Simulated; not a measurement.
# Sr2Au4, PBE: a self-consistent calculation at fixed positions

Program: an electronic-structure code (development build), plane waves with its own PAW datasets. The cell matches entry 1510467 of the Crystallography Open Database, at 1.049 times its volume per atom.

## Input

Lengths are in Å, energies in eV and positions fractional. Keys for the starting density, mixing and convergence are left out.

```yaml
crystal:
  lattice:
    - [-2.387947, 3.804964, 4.183479]
    - [4.775893, 0.0, 0.0]
    - [2.387947, 3.804964, -4.183479]
  atoms:
    - { symbol: Sr, position: [0.8, 0.55, 0.7] }
    - { symbol: Sr, position: [0.2, 0.45, 0.3] }
    - { symbol: Au, position: [0.22, 0.16, 0.9] }
    - { symbol: Au, position: [0.6, 0.16, 0.28] }
    - { symbol: Au, position: [0.78, 0.84, 0.1] }
    - { symbol: Au, position: [0.4, 0.84, 0.72] }
kpoints:
  mp_grid: { grid: [3, 4, 3], shift: [0.5, 0.0, 0.5] }
magnetization:
  spin_polarized: false
scf:
  occupations: { method: gaussian, width: 0.0261 }
  lower_state_search: "off"
hamiltonian:
  pseudopotentials: { kind: paw }
  xc: pbe
basis:
  ecutwfc: 420
```

## Result

- Free energy: -59690.1838 eV per cell, -9948.3640 eV per atom (its zero depends on the PAW datasets)
- Energy extrapolated to zero smearing: -59690.1830 eV per cell
- Valence electrons: 96
- k-points at the start of the run: 14
- Spin: not polarised

Electrons near each atom are the smooth valence density's integral over a sphere (radii in Å: Sr 1.40, Au 1.40). The spheres may overlap, only waves up to 11 Å⁻¹ are summed, and the values aren't ionic charges.

| Atom | Electrons |
|---|---|
| Sr 1 | 8.00 |
| Sr 2 | 8.00 |
| Au 3 | 17.83 |
| Au 4 | 17.83 |
| Au 5 | 17.83 |
| Au 6 | 17.83 |

Long-wave Fourier components of the smooth valence density, as its integral over the cell times exp(-iG·r), in electrons:

| h k l | d, Å | Re | Im |
|---|---|---|---|
| 0 0 1 | 5.630 | 15.8 | 0.00 |
| 1 0 0 | 5.630 | -15.8 | 0.00 |
| 1 0 -1 | 4.184 | -14.7 | 0.00 |
| 0 1 0 | 4.148 | 19.4 | 0.00 |
| 1 -1 -1 | 4.148 | 19.4 | 0.00 |
| 1 0 1 | 3.805 | 29.1 | 0.00 |
| 0 1 -1 | 2.908 | 20.3 | 0.00 |
| 1 -1 -2 | 2.908 | 20.3 | 0.00 |
| 2 -1 -1 | 2.908 | -20.3 | 0.00 |
| 1 1 0 | 2.908 | -20.3 | 0.00 |
| 0 0 2 | 2.815 | -20.6 | 0.00 |
| 2 0 0 | 2.815 | -20.6 | 0.00 |
| 0 1 2 | 2.804 | 25.3 | 0.00 |
| 1 -1 1 | 2.804 | 25.3 | 0.00 |

This state isn't known to be the ground state.
